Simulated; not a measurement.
# Ce2O6B2, PBE: a self-consistent calculation at fixed positions

Program: an electronic-structure code (development build), plane waves with its own PAW datasets. The cell is disordered. It was generated, and needn't be a real material.

## Input

Lengths are in Å, energies in eV and positions fractional. Keys for the starting density, mixing and convergence are left out.

```yaml
crystal:
  lattice:
    - [5.260235, 0.412159, 0.308895]
    - [-0.038358, 4.995713, -0.035114]
    - [0.381256, 0.135515, 4.81218]
  atoms:
    - { symbol: Ce, position: [0.329856, 0.802916, 0.799058] }
    - { symbol: Ce, position: [0.675697, 0.385302, 0.218645] }
    - { symbol: O, position: [0.226397, 0.643952, 0.318109] }
    - { symbol: O, position: [0.83776, 0.885086, 0.94098] }
    - { symbol: B, position: [0.959077, 0.903554, 0.377135] }
    - { symbol: B, position: [0.708805, 0.147466, 0.718094] }
    - { symbol: O, position: [0.1541, 0.190472, 0.267872] }
    - { symbol: O, position: [0.065534, 0.379209, 0.825091] }
    - { symbol: O, position: [0.940244, 0.582865, 0.575343] }
    - { symbol: O, position: [0.619907, 0.886209, 0.328922] }
kpoints:
  mp_grid: { grid: [4, 4, 4], shift: [0.0, 0.5, 0.5] }
magnetization:
  spin_polarized: false
scf:
  occupations: { method: fermi_dirac }
  lower_state_search: "off"
hamiltonian:
  pseudopotentials: { kind: paw }
  xc: pbe
basis:
  ecutwfc: 420
```

## Result

- Free energy: -16859.5826 eV per cell, -1685.9583 eV per atom (its zero depends on the PAW datasets)
- Energy extrapolated to zero smearing: -16859.3749 eV per cell
- Valence electrons: 66
- k-points at the start of the run: 32
- Spin: not polarised

Electrons near each atom are the smooth valence density's integral over a sphere (radii in Å: Ce 1.40, O 0.95, B 1.15). The spheres may overlap, only waves up to 11 Å⁻¹ are summed, and the values aren't ionic charges.

| Atom | Electrons |
|---|---|
| Ce 1 | 9.17 |
| Ce 2 | 9.23 |
| O 3 | 5.54 |
| O 4 | 5.51 |
| B 5 | 2.50 |
| B 6 | 2.41 |
| O 7 | 5.43 |
| O 8 | 5.40 |
| O 9 | 5.47 |
| O 10 | 5.54 |

Long-wave Fourier components of the smooth valence density, as its integral over the cell times exp(-iG·r), in electrons:

| h k l | d, Å | Re | Im |
|---|---|---|---|
| 1 0 0 | 5.222 | 6.56 | 1.12 |
| 0 1 0 | 4.984 | -2.13 | 6.86 |
| 0 0 1 | 4.782 | -0.68 | -5.42 |
| 1 0 1 | 3.797 | 2.26 | 6.20 |
| 1 1 0 | 3.734 | -2.71 | -0.80 |
| 1 -1 0 | 3.489 | -7.39 | 5.93 |
| 0 1 1 | 3.469 | -1.11 | -2.45 |
| 0 1 -1 | 3.432 | 7.78 | -2.65 |
| 1 0 -1 | 3.307 | -2.60 | -3.88 |
| 1 1 1 | 3.108 | 3.45 | -3.78 |
| 1 -1 1 | 2.939 | 3.64 | -3.94 |
| 1 1 -1 | 2.801 | 3.40 | 3.02 |
| 1 -1 -1 | 2.712 | 5.16 | 7.86 |
| 2 0 0 | 2.611 | -5.37 | -5.54 |

This state isn't known to be the ground state.
